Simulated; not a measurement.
# H4Hf2, a composed functional: a self-consistent calculation at fixed positions

Program: an electronic-structure code (development build), plane waves with its own PAW datasets. The cell is strained, with displaced atoms. It was generated, and needn't be a real material.

## Input

Lengths are in Å, energies in eV and positions fractional. Keys for the starting density, mixing and convergence are left out.

```yaml
crystal:
  lattice:
    - [0.002078, 3.388491, 4.253852]
    - [1.71038, -1.689459, 2.123937]
    - [1.701745, 1.68618, -2.119665]
  atoms:
    - { symbol: H, position: [0.393492, 0.877493, 0.213516] }
    - { symbol: H, position: [0.868166, 0.357261, 0.585178] }
    - { symbol: H, position: [0.107474, 0.612002, 0.335141] }
    - { symbol: H, position: [0.64247, 0.140508, 0.871006] }
    - { symbol: Hf, position: [0.990562, 0.005407, 0.968562] }
    - { symbol: Hf, position: [0.497403, 0.508442, 0.497714] }
kpoints:
  mp_grid: { grid: [4, 6, 6], shift: [0.0, 0.0, 0.0] }
magnetization:
  spin_polarized: false
scf:
  occupations: { method: tetrahedron }
  lower_state_search: "off"
hamiltonian:
  pseudopotentials: { kind: paw }
  xc: { exchange: rpw86, correlation: lda }
basis:
  ecutwfc: 420
```

## Result

- Free energy: -31821.0607 eV per cell, -5303.5101 eV per atom (its zero depends on the PAW datasets)
- Valence electrons: 56
- k-points at the start of the run: 76
- Spin: not polarised

Electrons near each atom are the smooth valence density's integral over a sphere (radii in Å: H 0.66, Hf 1.40). The spheres may overlap, only waves up to 11 Å⁻¹ are summed, and the values aren't ionic charges.

| Atom | Electrons |
|---|---|
| H 1 | 0.84 |
| H 2 | 0.83 |
| H 3 | 0.82 |
| H 4 | 0.83 |
| Hf 5 | 24.29 |
| Hf 6 | 24.31 |

Long-wave Fourier components of the smooth valence density, as its integral over the cell times exp(-iG·r), in electrons:

| h k l | d, Å | Re | Im |
|---|---|---|---|
| 1 0 0 | 5.300 | 0.00 | 1.21 |
| 0 1 0 | 2.870 | -0.01 | 0.16 |
| 0 0 1 | 2.862 | -0.65 | 2.64 |
| 1 1 0 | 2.664 | 31.9 | -0.20 |
| 1 0 -1 | 2.657 | 32.1 | -2.11 |
| 2 0 0 | 2.650 | 31.8 | 2.44 |
| 0 1 -1 | 2.642 | 30.8 | -4.81 |
| 1 1 -1 | 2.610 | 0.08 | -1.70 |
| 1 -1 0 | 2.404 | 26.9 | 2.50 |
| 1 0 1 | 2.400 | 26.6 | 4.24 |
| 1 -1 1 | 2.178 | -0.21 | 3.07 |
| 2 1 -1 | 2.124 | 23.7 | -1.90 |
| 2 1 0 | 2.077 | -0.11 | 1.76 |
| 2 0 -1 | 2.074 | -0.32 | -1.30 |

This state isn't known to be the ground state.
